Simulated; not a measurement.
# Au2LaGe2, PBE with spin-orbit coupling: a self-consistent calculation at fixed positions

Program: an electronic-structure code (development build), plane waves with its own PAW datasets. The cell is a known structure type with other elements put in, at an estimated volume. It was generated, and needn't be a real material.

## Input

Lengths are in Å, energies in eV and positions fractional. Keys for the starting density, mixing and convergence are left out.

```yaml
crystal:
  lattice:
    - [0.0, 4.403357, 0.0]
    - [4.403357, 0.0, 0.0]
    - [2.201679, 2.201679, -5.203968]
  atoms:
    - { symbol: Au, position: [0.75, 0.25, 0.5] }
    - { symbol: Au, position: [0.25, 0.75, 0.5] }
    - { symbol: La, position: [0.0, 0.0, 0.0] }
    - { symbol: Ge, position: [0.375, 0.375, 0.25] }
    - { symbol: Ge, position: [0.625, 0.625, 0.75] }
kpoints:
  mp_grid: { grid: [5, 5, 4], shift: [0.0, 0.0, 0.5] }
magnetization:
  noncollinear: true
  spin_orbit: true
scf:
  occupations: { method: gaussian, width: 0.1265 }
hamiltonian:
  pseudopotentials: { kind: paw_fr }
  xc: pbe
basis:
  ecutwfc: 420
```

## Result

- Free energy: -41222.1055 eV per cell, -8244.4211 eV per atom (its zero depends on the PAW datasets)
- Energy extrapolated to zero smearing: -41222.1016 eV per cell
- Valence electrons: 77
- k-points at the start of the run: 30
- Spin: spinor wavefunctions, with every site's spin moment under 0.01 μB

Electrons near each atom are the smooth valence density's integral over a sphere (radii in Å: Au 1.40, La 1.40, Ge 1.40). The spheres may overlap, only waves up to 11 Å⁻¹ are summed, and the values aren't ionic charges.

| Atom | Electrons |
|---|---|
| Au 1 | 18.04 |
| Au 2 | 18.04 |
| La 3 | 8.19 |
| Ge 4 | 13.16 |
| Ge 5 | 13.16 |

Long-wave Fourier components of the smooth valence density, as its integral over the cell times exp(-iG·r), in electrons:

| h k l | d, Å | Re | Im |
|---|---|---|---|
| 0 0 1 | 5.204 | -24.4 | 0.00 |
| 0 1 0 | 4.055 | -9.79 | 0.00 |
| 1 0 0 | 4.055 | -9.79 | 0.00 |
| 0 1 1 | 4.055 | -9.79 | 0.00 |
| 1 0 1 | 4.055 | -9.79 | 0.00 |
| 1 1 1 | 3.114 | -0.29 | 0.00 |
| 1 -1 0 | 3.114 | -0.28 | 0.00 |
| 0 1 2 | 2.725 | 16.2 | 0.00 |
| 0 1 -1 | 2.725 | 16.2 | 0.00 |
| 1 0 2 | 2.725 | 16.2 | 0.00 |
| 1 0 -1 | 2.725 | 16.2 | 0.00 |
| 1 1 0 | 2.672 | 24.0 | 0.00 |
| 1 -1 1 | 2.672 | 24.0 | 0.00 |
| 1 1 2 | 2.672 | 24.0 | 0.00 |

This state isn't known to be the ground state.
